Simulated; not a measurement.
# F6KYSnAs, PBE: a self-consistent calculation at fixed positions

Program: an electronic-structure code (development build), plane waves with its own PAW datasets. The cell is a crystal's, with a point defect. It was generated, and needn't be a real material.

## Input

Lengths are in Å, energies in eV and positions fractional. Keys for the starting density, mixing and convergence are left out.

```yaml
crystal:
  lattice:
    - [-0.022338, 4.330011, 4.323275]
    - [4.306816, -0.026457, 4.327394]
    - [4.31076, 4.338074, -0.0304]
  atoms:
    - { symbol: F, position: [0.781842, 0.226456, 0.213552] }
    - { symbol: F, position: [0.234996, 0.770728, 0.223736] }
    - { symbol: F, position: [0.225264, 0.772138, 0.772394] }
    - { symbol: F, position: [0.77313, 0.227186, 0.776669] }
    - { symbol: F, position: [0.230263, 0.214226, 0.772467] }
    - { symbol: F, position: [0.782889, 0.770528, 0.219438] }
    - { symbol: K, position: [0.497428, 0.506435, 0.507124] }
    - { symbol: "Y", position: [0.002081, 0.001351, 0.00494] }
    - { symbol: Sn, position: [0.255181, 0.245581, 0.252117] }
    - { symbol: As, position: [0.757064, 0.746556, 0.745542] }
kpoints:
  mp_grid: { grid: [4, 4, 4], shift: [0.0, 0.0, 0.5] }
magnetization:
  spin_polarized: false
scf:
  occupations: { method: fermi_dirac }
  lower_state_search: "off"
hamiltonian:
  pseudopotentials: { kind: paw }
  xc: pbe
basis:
  ecutwfc: 420
```

## Result

- Free energy: -21119.2353 eV per cell, -2111.9235 eV per atom (its zero depends on the PAW datasets)
- Energy extrapolated to zero smearing: -21119.1302 eV per cell
- Valence electrons: 91
- k-points at the start of the run: 32
- Spin: not polarised

Electrons near each atom are the smooth valence density's integral over a sphere (radii in Å: F 0.96, K 1.40, Y 1.40, Sn 1.40, As 1.40). The spheres may overlap, only waves up to 11 Å⁻¹ are summed, and the values aren't ionic charges.

| Atom | Electrons |
|---|---|
| F 1 | 6.79 |
| F 2 | 6.75 |
| F 3 | 6.75 |
| F 4 | 6.75 |
| F 5 | 6.77 |
| F 6 | 6.76 |
| K 7 | 8.07 |
| Y 8 | 10.45 |
| Sn 9 | 11.70 |
| As 10 | 13.39 |

Long-wave Fourier components of the smooth valence density, as its integral over the cell times exp(-iG·r), in electrons:

| h k l | d, Å | Re | Im |
|---|---|---|---|
| 0 0 1 | 5.023 | 7.17 | 2.05 |
| 0 1 0 | 5.017 | 6.92 | 2.18 |
| 1 0 0 | 5.011 | 7.16 | 1.41 |
| 1 1 1 | 4.976 | 7.37 | -1.66 |
| 1 0 1 | 4.347 | 5.05 | 0.55 |
| 1 1 0 | 4.340 | 5.26 | -0.54 |
| 0 1 1 | 4.320 | 5.17 | -1.17 |
| 0 1 -1 | 3.084 | 19.0 | -0.34 |
| 1 0 -1 | 3.071 | 19.1 | 0.66 |
| 1 -1 0 | 3.071 | 18.7 | -1.26 |
| 2 1 1 | 3.059 | 18.8 | -0.81 |
| 1 1 2 | 3.058 | 18.9 | -0.83 |
| 1 2 1 | 3.053 | 18.9 | -1.86 |
| 1 -1 1 | 2.627 | -1.03 | 1.67 |

This state isn't known to be the ground state.
